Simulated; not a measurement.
# Ni6C2, PBE: a self-consistent calculation at fixed positions

Program: an electronic-structure code (development build), plane waves with its own PAW datasets. The cell is a slab in vacuum. It was generated, and needn't be a real material.

## Input

Lengths are in Å, energies in eV and positions fractional. Keys for the starting density, mixing and convergence are left out.

```yaml
crystal:
  lattice:
    - [4.556428, 0.0, 0.0]
    - [-2.267369, 3.957293, 0.0]
    - [0.0, 0.0, 14.478597]
  atoms:
    - { symbol: Ni, position: [0.535224, 0.77461, 0.040788] }
    - { symbol: Ni, position: [0.212774, 0.13828, 0.03954] }
    - { symbol: Ni, position: [0.87034, 0.448371, 0.037571] }
    - { symbol: Ni, position: [0.219257, 0.466345, 0.189675] }
    - { symbol: Ni, position: [0.537961, 0.122466, 0.181673] }
    - { symbol: Ni, position: [0.858717, 0.782145, 0.187082] }
    - { symbol: C, position: [0.86982, 0.127913, 0.116622] }
    - { symbol: C, position: [0.213039, 0.79757, 0.261186] }
kpoints:
  mp_grid: { grid: [5, 5, 1], shift: [0.5, 0.5, 0.0] }
magnetization:
  spin_polarized: false
scf:
  occupations: { method: fermi_dirac }
  lower_state_search: "off"
hamiltonian:
  pseudopotentials: { kind: paw }
  xc: pbe
basis:
  ecutwfc: 420
```

## Result

- Free energy: -35534.3829 eV per cell, -4441.7979 eV per atom (its zero depends on the PAW datasets)
- Energy extrapolated to zero smearing: -35534.2600 eV per cell
- Valence electrons: 116
- k-points at the start of the run: 13
- Spin: not polarised

Electrons near each atom are the smooth valence density's integral over a sphere (radii in Å: Ni 1.38, C 1.06). The spheres may overlap, only waves up to 11 Å⁻¹ are summed, and the values aren't ionic charges.

| Atom | Electrons |
|---|---|
| Ni 1 | 17.71 |
| Ni 2 | 17.71 |
| Ni 3 | 17.75 |
| Ni 4 | 18.12 |
| Ni 5 | 18.30 |
| Ni 6 | 18.08 |
| C 7 | 4.31 |
| C 8 | 3.62 |

Long-wave Fourier components of the smooth valence density, as its integral over the cell times exp(-iG·r), in electrons:

| h k l | d, Å | Re | Im |
|---|---|---|---|
| 0 0 1 | 14.479 | 74.9 | -68.5 |
| 0 0 2 | 7.239 | 6.32 | -63.9 |
| 0 0 3 | 4.826 | -10.5 | -14.8 |
| 0 1 0 | 3.957 | -0.27 | 0.35 |
| 1 0 0 | 3.954 | -0.48 | -0.60 |
| 1 -1 0 | 3.944 | -0.82 | 3.07 |
| 0 1 1 | 3.817 | 1.73 | -3.70 |
| 0 1 -1 | 3.817 | -2.86 | -2.25 |
| 1 0 1 | 3.814 | -2.00 | 2.24 |
| 1 0 -1 | 3.814 | 0.52 | 1.54 |
| 1 -1 1 | 3.805 | 2.54 | 4.30 |
| 1 -1 -1 | 3.805 | -0.58 | 1.69 |
| 0 0 4 | 3.620 | 22.4 | 5.55 |
| 0 1 2 | 3.472 | -3.37 | -6.46 |

This state isn't known to be the ground state.
